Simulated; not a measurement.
# KAgF3, PBE: a self-consistent calculation at fixed positions

Program: an electronic-structure code (development build), plane waves with its own PAW datasets. The cell is a known structure type with other elements put in, at an estimated volume. It was generated, and needn't be a real material.

## Input

Lengths are in Å, energies in eV and positions fractional. Keys for the starting density, mixing and convergence are left out.

```yaml
crystal:
  lattice:
    - [4.078867, 0.0, 0.0]
    - [0.0, 4.078867, 0.0]
    - [0.0, 0.0, 4.078867]
  atoms:
    - { symbol: K, position: [0.0, 0.0, 0.0] }
    - { symbol: Ag, position: [0.5, 0.5, 0.5] }
    - { symbol: F, position: [0.5, 0.5, 0.0] }
    - { symbol: F, position: [0.0, 0.5, 0.5] }
    - { symbol: F, position: [0.5, 0.0, 0.5] }
kpoints:
  mp_grid: { grid: [5, 5, 5], shift: [0.0, 0.0, 0.0] }
magnetization:
  spin_polarized: false
scf:
  occupations: { method: fermi_dirac, width: 0.14 }
  lower_state_search: "off"
hamiltonian:
  pseudopotentials: { kind: paw }
  xc: pbe
basis:
  ecutwfc: 420
```

## Result

- Free energy: -11553.4917 eV per cell, -2310.6983 eV per atom (its zero depends on the PAW datasets)
- Energy extrapolated to zero smearing: -11553.4612 eV per cell
- Valence electrons: 49
- k-points at the start of the run: 10
- Spin: not polarised

Electrons near each atom are the smooth valence density's integral over a sphere (radii in Å: K 1.40, Ag 1.40, F 0.96). The spheres may overlap, only waves up to 11 Å⁻¹ are summed, and the values aren't ionic charges.

| Atom | Electrons |
|---|---|
| K 1 | 7.83 |
| Ag 2 | 18.57 |
| F 3 | 6.74 |
| F 4 | 6.74 |
| F 5 | 6.74 |

Long-wave Fourier components of the smooth valence density, as its integral over the cell times exp(-iG·r), in electrons:

| h k l | d, Å | Re | Im |
|---|---|---|---|
| 0 0 1 | 4.079 | -14.8 | 0.00 |
| 0 1 0 | 4.079 | -14.8 | 0.00 |
| 1 0 0 | 4.079 | -14.8 | 0.00 |
| 0 1 1 | 2.884 | 11.7 | 0.00 |
| 0 1 -1 | 2.884 | 11.7 | 0.00 |
| 1 0 1 | 2.884 | 11.7 | 0.00 |
| 1 0 -1 | 2.884 | 11.7 | 0.00 |
| 1 1 0 | 2.884 | 11.7 | 0.00 |
| 1 -1 0 | 2.884 | 11.7 | 0.00 |
| 1 1 1 | 2.355 | 7.61 | 0.00 |
| 1 1 -1 | 2.355 | 7.61 | 0.00 |
| 1 -1 1 | 2.355 | 7.61 | 0.00 |
| 1 -1 -1 | 2.355 | 7.61 | 0.00 |
| 0 0 2 | 2.039 | 23.9 | 0.00 |

This state isn't known to be the ground state.
